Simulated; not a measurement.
# BaMn2O3, a composed functional: a self-consistent calculation at fixed positions

Program: an electronic-structure code (development build), plane waves with its own PAW datasets. The cell matches entry 2002227 of the Crystallography Open Database, at 1.026 times its volume per atom.

## Input

Lengths are in Å, energies in eV and positions fractional. Keys for the starting density, mixing and convergence are left out.

```yaml
crystal:
  lattice:
    - [0.0, 0.0, 3.58265]
    - [0.0, -4.422837, 0.0]
    - [5.530816, 2.211419, -1.791325]
  atoms:
    - { symbol: Ba, position: [0.5, 0.0, 0.0] }
    - { symbol: Mn, position: [0.1883, 0.6883, 0.3766], spin: -4.5 }
    - { symbol: Mn, position: [0.8117, 0.3117, 0.6234], spin: 4.5 }
    - { symbol: O, position: [0.203, 0.203, 0.406] }
    - { symbol: O, position: [0.797, 0.797, 0.594] }
    - { symbol: O, position: [0.0, 0.5, 0.0] }
kpoints:
  mp_grid: { grid: [5, 5, 3], shift: [0, 0, 0] }
magnetization:
  spin_polarized: true
scf:
  occupations: { method: fermi_dirac }
hamiltonian:
  pseudopotentials: { kind: paw }
  xc:
    exchange: pbe
    correlation: pbe
    exx: { coeff: 0.49, omega: 0.148 }
basis:
  ecutwfc: 420
```

## Result

- Free energy: -15462.8607 eV per cell, -2577.1435 eV per atom (its zero depends on the PAW datasets)
- Energy extrapolated to zero smearing: -15462.8607 eV per cell
- Valence electrons: 58
- k-points at the start of the run: 38
- Spin: collinear
- Total spin moment of the cell: about 0.0 μB

Electrons near each atom are the smooth valence density's integral over a sphere (radii in Å: Ba 1.40, Mn 1.40, O 0.95). The spheres may overlap, only waves up to 11 Å⁻¹ are summed, and the values aren't ionic charges. The spin moments are the program's own, from other spheres that don't overlap.

| Atom | Electrons | Spin moment, μB |
|---|---|---|
| Ba 1 | 7.36 | 0.00 |
| Mn 2 | 14.17 | -4.20 |
| Mn 3 | 14.17 | 4.20 |
| O 4 | 5.74 | 0.01 |
| O 5 | 5.74 | -0.01 |
| O 6 | 5.72 | 0.00 |

Long-wave Fourier components of the smooth valence density, as its integral over the cell times exp(-iG·r), in electrons:

| h k l | d, Å | Re | Im |
|---|---|---|---|
| 0 0 1 | 5.531 | -15.5 | 0.00 |
| 0 1 0 | 4.107 | -5.92 | 0.00 |
| 0 1 -1 | 4.107 | -5.92 | 0.00 |
| 1 0 0 | 3.408 | 12.1 | 0.00 |
| 1 0 -1 | 3.408 | 12.1 | 0.00 |
| 0 1 1 | 2.832 | 10.1 | 0.00 |
| 0 1 -2 | 2.832 | 10.1 | 0.00 |
| 1 1 -1 | 2.784 | -18.4 | 0.00 |
| 1 -1 0 | 2.784 | -18.4 | 0.00 |
| 0 0 2 | 2.765 | 11.1 | 0.00 |
| 1 0 1 | 2.570 | -22.0 | 0.00 |
| 1 0 -2 | 2.570 | -22.0 | 0.00 |
| 1 1 0 | 2.487 | 0.34 | 0.00 |
| 1 1 -2 | 2.487 | 0.34 | 0.00 |

This state isn't known to be the ground state.
